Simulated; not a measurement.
# Cd2Sn2Li4S8, a composed functional: a self-consistent calculation at fixed positions

Program: an electronic-structure code (development build), plane waves with its own PAW datasets. The cell is a known structure type with other elements put in, at an estimated volume, with no exact symmetry. It was generated, and needn't be a real material.

## Input

Lengths are in Å, energies in eV and positions fractional. Keys for the starting density, mixing and convergence are left out.

```yaml
crystal:
  lattice:
    - [7.95808478, -0.13388849, -0.2543114]
    - [-0.11852975, 7.18630459, -0.02951593]
    - [-0.20932895, -0.02744314, 6.48859266]
  atoms:
    - { symbol: Cd, position: [0.991642, 0.851592, 0.364993] }
    - { symbol: Cd, position: [0.512958, 0.152186, 0.855498] }
    - { symbol: Sn, position: [0.495081, 0.825879, 0.344743] }
    - { symbol: Sn, position: [0.011248, 0.158979, 0.893627] }
    - { symbol: Li, position: [0.760916, 0.686128, 0.850592] }
    - { symbol: Li, position: [0.733321, 0.335184, 0.405904] }
    - { symbol: Li, position: [0.256615, 0.66905, 0.90289] }
    - { symbol: Li, position: [0.238111, 0.332196, 0.380686] }
    - { symbol: S, position: [0.985288, 0.873433, 0.790115] }
    - { symbol: S, position: [0.507834, 0.135398, 0.265566] }
    - { symbol: S, position: [0.73019, 0.666779, 0.236745] }
    - { symbol: S, position: [0.789158, 0.333368, 0.76016] }
    - { symbol: S, position: [0.269894, 0.70574, 0.274201] }
    - { symbol: S, position: [0.230055, 0.319486, 0.738044] }
    - { symbol: S, position: [0.507188, 0.832143, 0.714791] }
    - { symbol: S, position: [0.979112, 0.185997, 0.217702] }
kpoints:
  mp_grid: { grid: [3, 3, 3], shift: [0.5, 0.5, 0.5] }
magnetization:
  spin_polarized: false
scf:
  occupations: { method: gaussian, width: 0.1146 }
  lower_state_search: "off"
hamiltonian:
  pseudopotentials: { kind: paw }
  xc:
    exchange: { pbe: { weight: 1.0, kappa: 0.532, mu: 0.1766 } }
    correlation: pbesol
basis:
  ecutwfc: 420
```

## Result

- Free energy: -36406.7885 eV per cell, -2275.4243 eV per atom (its zero depends on the PAW datasets)
- Energy extrapolated to zero smearing: -36406.7885 eV per cell
- Valence electrons: 128
- k-points at the start of the run: 14
- Spin: not polarised

Electrons near each atom are the smooth valence density's integral over a sphere (radii in Å: Cd 1.40, Sn 1.40, Li 1.40, S 1.32). The spheres may overlap, only waves up to 11 Å⁻¹ are summed, and the values aren't ionic charges.

| Atom | Electrons |
|---|---|
| Cd 1 | 18.66 |
| Cd 2 | 18.69 |
| Sn 3 | 12.95 |
| Sn 4 | 12.92 |
| Li 5 | 2.87 |
| Li 6 | 2.81 |
| Li 7 | 2.57 |
| Li 8 | 2.68 |
| S 9 | 5.53 |
| S 10 | 5.40 |
| S 11 | 5.35 |
| S 12 | 5.41 |
| S 13 | 5.77 |
| S 14 | 5.37 |
| S 15 | 5.40 |
| S 16 | 5.54 |

Long-wave Fourier components of the smooth valence density, as the integral over the cell of the density times exp(-iG·r), in electrons:

| h k l | d, Å | Re | Im |
|---|---|---|---|
| 1 0 0 | 7.942 | 0.55 | 2.88 |
| 0 1 0 | 7.183 | 32.0 | 0.25 |
| 0 0 1 | 6.478 | 1.77 | -1.41 |
| 1 -1 0 | 5.419 | 0.22 | -3.99 |
| 1 1 0 | 5.240 | 0.88 | 4.78 |
| 1 0 -1 | 5.186 | -2.35 | 8.11 |
| 1 0 1 | 4.869 | -3.93 | -6.21 |
| 0 1 -1 | 4.835 | -29.0 | -24.2 |
| 0 1 1 | 4.787 | 32.6 | -25.1 |
| 1 -1 -1 | 4.233 | -5.49 | 6.71 |
| 1 1 -1 | 4.177 | 0.00 | 5.82 |
| 1 -1 1 | 4.084 | -1.80 | -3.67 |
| 1 1 1 | 3.979 | -5.89 | -9.05 |
| 2 0 0 | 3.971 | 42.4 | -0.12 |

This state isn't known to be the ground state.
